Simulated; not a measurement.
# Br4Be2, PBE0: a self-consistent calculation at fixed positions

Program: an electronic-structure code (development build), plane waves with its own PAW datasets. The cell matches entry 1526850 of the Crystallography Open Database, at 0.975 times its volume per atom.

## Input

Lengths are in Å, energies in eV and positions fractional. Keys for the starting density, mixing and convergence are left out.

```yaml
crystal:
  lattice:
    - [0.0, 0.0, 5.497104]
    - [5.522888, 0.0, 0.0]
    - [2.761444, 5.159423, -2.748552]
  atoms:
    - { symbol: Br, position: [0.11501, 0.09919, 0.23002] }
    - { symbol: Br, position: [0.88499, 0.90081, 0.76998] }
    - { symbol: Br, position: [0.38499, 0.32921, 0.76998] }
    - { symbol: Br, position: [0.61501, 0.67079, 0.23002] }
    - { symbol: Be, position: [0.25, 0.0, 0.0] }
    - { symbol: Be, position: [0.75, 0.0, 0.0] }
kpoints:
  mp_grid: { grid: [2, 2, 2], shift: [0, 0, 0] }
magnetization:
  spin_polarized: false
scf:
  occupations: { method: fermi_dirac }
hamiltonian:
  pseudopotentials: { kind: paw }
  xc: pbe0
basis:
  ecutwfc: 420
```

## Result

The hybrid ran on the mesh above. Its free energy and density were then corrected to a 4×4×4 mesh, by adding the change that a PBE run showed between the two meshes.

- Free energy: -11332.1466 eV per cell, -1888.6911 eV per atom (its zero depends on the PAW datasets)
- Valence electrons: 32
- k-points at the start of the run: 5
- Spin: not polarised

Electrons near each atom are the smooth valence density's integral over a sphere (radii in Å: Br 1.40, Be 1.31). The spheres may overlap, only waves up to 11 Å⁻¹ are summed, and the values aren't ionic charges.

| Atom | Electrons |
|---|---|
| Br 1 | 6.21 |
| Br 2 | 6.21 |
| Br 3 | 6.21 |
| Br 4 | 6.21 |
| Be 5 | 2.30 |
| Be 6 | 2.30 |

Long-wave Fourier components of the smooth valence density, as its integral over the cell times exp(-iG·r), in electrons:

| h k l | d, Å | Re | Im |
|---|---|---|---|
| 0 0 1 | 5.159 | 5.07 | 0.00 |
| 0 1 0 | 4.869 | 5.61 | 0.00 |
| 0 1 1 | 4.869 | 5.61 | 0.00 |
| 1 1 1 | 3.109 | -11.8 | 0.00 |
| 1 1 -1 | 3.109 | 11.8 | 0.00 |
| 1 -1 0 | 3.109 | 11.8 | 0.00 |
| 1 -1 -2 | 3.109 | -11.8 | 0.00 |
| 0 1 2 | 2.920 | -0.60 | 0.00 |
| 0 1 -1 | 2.920 | -0.60 | 0.00 |
| 0 2 1 | 2.761 | -7.69 | 0.00 |
| 2 0 -1 | 2.749 | 8.96 | 0.00 |
| 0 0 2 | 2.580 | -7.13 | 0.00 |
| 0 2 0 | 2.435 | -0.43 | 0.00 |
| 0 2 2 | 2.435 | -0.43 | 0.00 |

This state isn't known to be the ground state.
